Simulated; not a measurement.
# C3Al4, PBE: a self-consistent calculation at fixed positions

Program: an electronic-structure code (development build), plane waves with its own PAW datasets. The cell is a crystal's, with a point defect. It was generated, and needn't be a real material.

## Input

Lengths are in Å, energies in eV and positions fractional. Keys for the starting density, mixing and convergence are left out.

```yaml
crystal:
  lattice:
    - [3.293372, -0.002035, -0.002382]
    - [-1.648448, 2.840058, 0.002145]
    - [-1.653232, 0.950119, 8.239324]
  atoms:
    - { symbol: C, position: [0.110851, 0.851979, 0.384765] }
    - { symbol: Al, position: [0.855186, 0.119085, 0.617341] }
    - { symbol: C, position: [0.219394, 0.788408, 0.645] }
    - { symbol: C, position: [0.791551, 0.213984, 0.346692] }
    - { symbol: Al, position: [0.300417, 0.728389, 0.876979] }
    - { symbol: Al, position: [0.692736, 0.292072, 0.118022] }
    - { symbol: Al, position: [0.021832, 0.005891, 0.001243] }
kpoints:
  mp_grid: { grid: [6, 6, 3], shift: [0.5, 0.5, 0.0] }
magnetization:
  spin_polarized: false
scf:
  occupations: { method: fermi_dirac }
  lower_state_search: "off"
hamiltonian:
  pseudopotentials: { kind: paw }
  xc: pbe
basis:
  ecutwfc: 420
```

## Result

- Free energy: -2889.5516 eV per cell, -412.7931 eV per atom (its zero depends on the PAW datasets)
- Energy extrapolated to zero smearing: -2889.5229 eV per cell
- Valence electrons: 24
- k-points at the start of the run: 54
- Spin: not polarised

Electrons near each atom are the smooth valence density's integral over a sphere (radii in Å: C 1.06, Al 1.40). The spheres may overlap, only waves up to 11 Å⁻¹ are summed, and the values aren't ionic charges.

| Atom | Electrons |
|---|---|
| C 1 | 3.33 |
| Al 2 | 3.14 |
| C 3 | 4.12 |
| C 4 | 3.67 |
| Al 5 | 3.18 |
| Al 6 | 3.26 |
| Al 7 | 3.65 |

Long-wave Fourier components of the smooth valence density, as its integral over the cell times exp(-iG·r), in electrons:

| h k l | d, Å | Re | Im |
|---|---|---|---|
| 0 0 1 | 8.238 | -2.92 | -0.81 |
| 0 0 2 | 4.119 | 0.22 | 1.25 |
| 1 -1 -1 | 2.832 | 2.79 | 1.19 |
| 1 0 0 | 2.828 | 2.98 | -1.28 |
| 0 1 0 | 2.820 | 2.87 | 1.48 |
| 1 -1 0 | 2.776 | -4.36 | -1.74 |
| 1 0 -1 | 2.775 | -4.55 | 1.87 |
| 0 1 1 | 2.767 | -4.12 | -1.78 |
| 0 0 3 | 2.746 | 5.67 | -0.92 |
| 1 -1 -2 | 2.590 | 1.24 | -0.48 |
| 1 0 1 | 2.585 | 1.09 | 0.00 |
| 0 1 -1 | 2.579 | 1.14 | -0.59 |
| 1 0 -2 | 2.468 | 2.05 | -1.57 |
| 1 -1 1 | 2.467 | 2.05 | 1.12 |

This state isn't known to be the ground state.
